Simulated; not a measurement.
# Cl8Na4Mn2, PBE: a self-consistent calculation at fixed positions

Program: an electronic-structure code (development build), plane waves with its own PAW datasets. The cell is strained, with displaced atoms. It was generated, and needn't be a real material.

## Input

Lengths are in Å, energies in eV and positions fractional. Keys for the starting density, mixing and convergence are left out.

```yaml
crystal:
  lattice:
    - [6.808738, 0.101286, 0.104878]
    - [0.173341, 11.793447, 0.279813]
    - [0.058417, 0.091069, 3.991694]
  atoms:
    - { symbol: Cl, position: [0.092846, 0.216106, 0.016386] }
    - { symbol: Cl, position: [0.886719, 0.780339, 0.042978] }
    - { symbol: Cl, position: [0.630517, 0.306649, 0.948858] }
    - { symbol: Cl, position: [0.379517, 0.70922, 0.003501] }
    - { symbol: Na, position: [0.36821, 0.171122, 0.493529] }
    - { symbol: Na, position: [0.613384, 0.818421, 0.526023] }
    - { symbol: Na, position: [0.941519, 0.31504, 0.44642] }
    - { symbol: Na, position: [0.11599, 0.669837, 0.46752] }
    - { symbol: Mn, position: [0.027499, 0.009223, 0.958248] }
    - { symbol: Mn, position: [0.483718, 0.501222, 0.024014] }
    - { symbol: Cl, position: [0.254877, 0.941585, 0.504092] }
    - { symbol: Cl, position: [0.80208, 0.056432, 0.520314] }
    - { symbol: Cl, position: [0.714226, 0.531771, 0.441442] }
    - { symbol: Cl, position: [0.26833, 0.449642, 0.509177] }
kpoints:
  mp_grid: { grid: [3, 2, 5], shift: [0.0, 0.0, 0.5] }
magnetization:
  spin_polarized: false
scf:
  occupations: { method: fermi_dirac }
  lower_state_search: "off"
hamiltonian:
  pseudopotentials: { kind: paw }
  xc: pbe
basis:
  ecutwfc: 420
```

## Result

- Free energy: -22393.3321 eV per cell, -1599.5237 eV per atom (its zero depends on the PAW datasets)
- Energy extrapolated to zero smearing: -22393.0719 eV per cell
- Valence electrons: 122
- k-points at the start of the run: 16
- Spin: not polarised

Electrons near each atom are the smooth valence density's integral over a sphere (radii in Å: Cl 1.28, Na 1.40, Mn 1.40). The spheres may overlap, only waves up to 11 Å⁻¹ are summed, and the values aren't ionic charges.

| Atom | Electrons |
|---|---|
| Cl 1 | 6.28 |
| Cl 2 | 6.22 |
| Cl 3 | 6.21 |
| Cl 4 | 6.24 |
| Na 5 | 8.19 |
| Na 6 | 8.24 |
| Na 7 | 8.40 |
| Na 8 | 8.29 |
| Mn 9 | 13.96 |
| Mn 10 | 14.06 |
| Cl 11 | 6.19 |
| Cl 12 | 6.19 |
| Cl 13 | 6.20 |
| Cl 14 | 6.21 |

Long-wave Fourier components of the smooth valence density, as its integral over the cell times exp(-iG·r), in electrons:

| h k l | d, Å | Re | Im |
|---|---|---|---|
| 0 1 0 | 11.780 | -1.69 | -1.26 |
| 1 0 0 | 6.804 | 2.75 | -6.38 |
| 1 1 0 | 5.966 | 22.9 | -5.70 |
| 0 2 0 | 5.890 | 5.53 | -1.24 |
| 1 -1 0 | 5.821 | 24.0 | 3.87 |
| 1 2 0 | 4.518 | -13.5 | -5.52 |
| 1 -2 0 | 4.392 | 6.44 | 0.12 |
| 0 0 1 | 3.987 | -5.41 | -2.84 |
| 0 3 0 | 3.927 | -0.35 | -3.59 |
| 0 1 1 | 3.830 | -0.68 | 8.24 |
| 0 1 -1 | 3.725 | -2.16 | -7.89 |
| 1 0 1 | 3.484 | -0.72 | -0.12 |
| 1 3 0 | 3.444 | 38.5 | -2.36 |
| 2 0 0 | 3.402 | 14.6 | -1.50 |

This state isn't known to be the ground state.
